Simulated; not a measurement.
# Se2Mn2, LDA with spin-orbit coupling: a self-consistent calculation at fixed positions

Program: an electronic-structure code (development build), plane waves with its own PAW datasets. The cell is a known structure type with other elements put in, at an estimated volume. It was generated, and needn't be a real material.

## Input

Lengths are in Å, energies in eV and positions fractional. Keys for the starting density, mixing and convergence are left out.

```yaml
crystal:
  lattice:
    - [3.602867, 0.0, 0.0]
    - [-1.801434, 3.120175, 0.0]
    - [0.0, 0.0, 6.004466]
  atoms:
    - { symbol: Se, position: [0.3333, 0.6667, 0.25] }
    - { symbol: Se, position: [0.6666, 0.3333, 0.75] }
    - { symbol: Mn, position: [0.0, 0.0, 0.0], spin: 3.25, spin_axis: [-0.93104, -0.17512, -0.32016] }
    - { symbol: Mn, position: [0.0, 0.0, 0.5], spin: 3.25, spin_axis: [-0.34287, 0.72015, 0.60318] }
kpoints:
  mp_grid: { grid: [6, 6, 3], shift: [0.0, 0.0, 0.0] }
magnetization:
  noncollinear: true
  spin_orbit: true
scf:
  occupations: { method: methfessel_paxton, width: 0.1334 }
hamiltonian:
  pseudopotentials: { kind: paw_fr }
  xc: lda
basis:
  ecutwfc: 420
```

## Result

The moments were held by a constraint that the input above leaves out: spin_locking {"lock_directions": true}.

- Free energy: -18450.2736 eV per cell, -4612.5684 eV per atom (its zero depends on the PAW datasets)
- Energy extrapolated to zero smearing: -18450.2709 eV per cell
- Valence electrons: 62
- k-points at the start of the run: 108
- Spin: spinor wavefunctions
- Total spin moment of the cell: about (-4.5, 1.9, 1.0) μB

Electrons near each atom are the smooth valence density's integral over a sphere (radii in Å: Se 1.40, Mn 1.40). The spheres may overlap, only waves up to 11 Å⁻¹ are summed, and the values aren't ionic charges. The spin moments are the program's own, under a smooth weight round each atom that overlaps its neighbours', so an atom can show some of a neighbour's spin and they needn't add up to the total.

| Atom | Electrons | Spin moment (x, y, z), μB |
|---|---|---|
| Se 1 | 15.23 | -0.07, 0.03, 0.02 |
| Se 2 | 15.23 | -0.07, 0.03, 0.02 |
| Mn 3 | 14.44 | -2.90, -0.54, -0.99 |
| Mn 4 | 14.44 | -1.08, 2.24, 1.88 |

Long-wave Fourier components of the smooth valence density, as its integral over the cell times exp(-iG·r), in electrons:

| h k l | d, Å | Re | Im |
|---|---|---|---|
| 0 1 0 | 3.120 | 10.1 | 0.00 |
| 1 -1 0 | 3.120 | 10.1 | 0.00 |
| 1 0 0 | 3.120 | 10.1 | 0.00 |
| 0 0 2 | 3.002 | -1.05 | 0.00 |
| 0 1 1 | 2.769 | 17.8 | 0.00 |
| 0 1 -1 | 2.769 | -17.8 | 0.00 |
| 1 -1 1 | 2.769 | 17.8 | 0.01 |
| 1 -1 -1 | 2.769 | -17.8 | -0.01 |
| 1 0 1 | 2.769 | -17.8 | -0.01 |
| 1 0 -1 | 2.769 | 17.8 | 0.01 |
| 0 1 2 | 2.163 | 24.6 | 0.00 |
| 0 1 -2 | 2.163 | 24.6 | 0.00 |
| 1 -1 2 | 2.163 | 24.6 | 0.00 |
| 1 -1 -2 | 2.163 | 24.6 | 0.00 |
